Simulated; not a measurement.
# FeSc3C4, a composed functional: a self-consistent calculation at fixed positions

Program: an electronic-structure code (development build), plane waves with its own PAW datasets. The cell is strained, with displaced atoms. It was generated, and needn't be a real material.

## Input

Lengths are in Å, energies in eV and positions fractional. Keys for the starting density, mixing and convergence are left out.

```yaml
crystal:
  lattice:
    - [-0.002632, 4.429812, 0.001343]
    - [3.378725, -0.002023, -0.01766]
    - [1.71975, 2.212041, -6.11034]
  atoms:
    - { symbol: Fe, position: [0.979322, 0.494954, 0.009819] }
    - { symbol: Sc, position: [0.501077, 0.012024, 0.998941] }
    - { symbol: Sc, position: [0.814944, 0.796383, 0.377461] }
    - { symbol: Sc, position: [0.199951, 0.202227, 0.611592] }
    - { symbol: C, position: [0.476667, 0.595008, 0.754414] }
    - { symbol: C, position: [0.797399, 0.632988, 0.757515] }
    - { symbol: C, position: [0.56932, 0.384686, 0.245436] }
    - { symbol: C, position: [0.185688, 0.355968, 0.263501] }
kpoints:
  mp_grid: { grid: [4, 6, 3], shift: [0.0, 0.0, 0.0] }
magnetization:
  spin_polarized: false
scf:
  occupations: { method: methfessel_paxton, width: 0.1247 }
  lower_state_search: "off"
hamiltonian:
  pseudopotentials: { kind: paw }
  xc: { exchange: b88, correlation: lyp }
basis:
  ecutwfc: 420
```

## Result

- Free energy: -11923.6373 eV per cell, -1490.4547 eV per atom (its zero depends on the PAW datasets)
- Energy extrapolated to zero smearing: -11923.6374 eV per cell
- Valence electrons: 65
- k-points at the start of the run: 38
- Spin: not polarised

Electrons near each atom are the smooth valence density's integral over a sphere (radii in Å: Fe 1.40, Sc 1.40, C 1.06). The spheres may overlap, only waves up to 11 Å⁻¹ are summed, and the values aren't ionic charges.

| Atom | Electrons |
|---|---|
| Fe 1 | 16.28 |
| Sc 2 | 9.95 |
| Sc 3 | 9.93 |
| Sc 4 | 9.82 |
| C 5 | 4.13 |
| C 6 | 4.16 |
| C 7 | 3.96 |
| C 8 | 3.90 |

Long-wave Fourier components of the smooth valence density, as its integral over the cell times exp(-iG·r), in electrons:

| h k l | d, Å | Re | Im |
|---|---|---|---|
| 0 0 1 | 6.102 | 10.2 | -1.34 |
| 1 0 0 | 4.165 | 7.24 | 2.48 |
| 1 0 1 | 4.163 | 7.00 | 0.66 |
| 0 1 1 | 3.265 | -6.57 | -0.01 |
| 0 1 0 | 3.247 | -8.65 | -1.25 |
| 0 0 2 | 3.051 | 9.63 | -0.56 |
| 1 0 -1 | 2.997 | -3.56 | 4.01 |
| 1 0 2 | 2.995 | -3.24 | -0.72 |
| 1 -1 0 | 2.688 | -0.35 | -2.54 |
| 1 1 1 | 2.685 | -1.80 | -0.83 |
| 0 1 2 | 2.612 | -9.23 | -0.25 |
| 0 1 -1 | 2.586 | -8.76 | -0.66 |
| 1 -1 -1 | 2.468 | -22.9 | -2.29 |
| 1 1 2 | 2.465 | -22.5 | -0.09 |

This state isn't known to be the ground state.
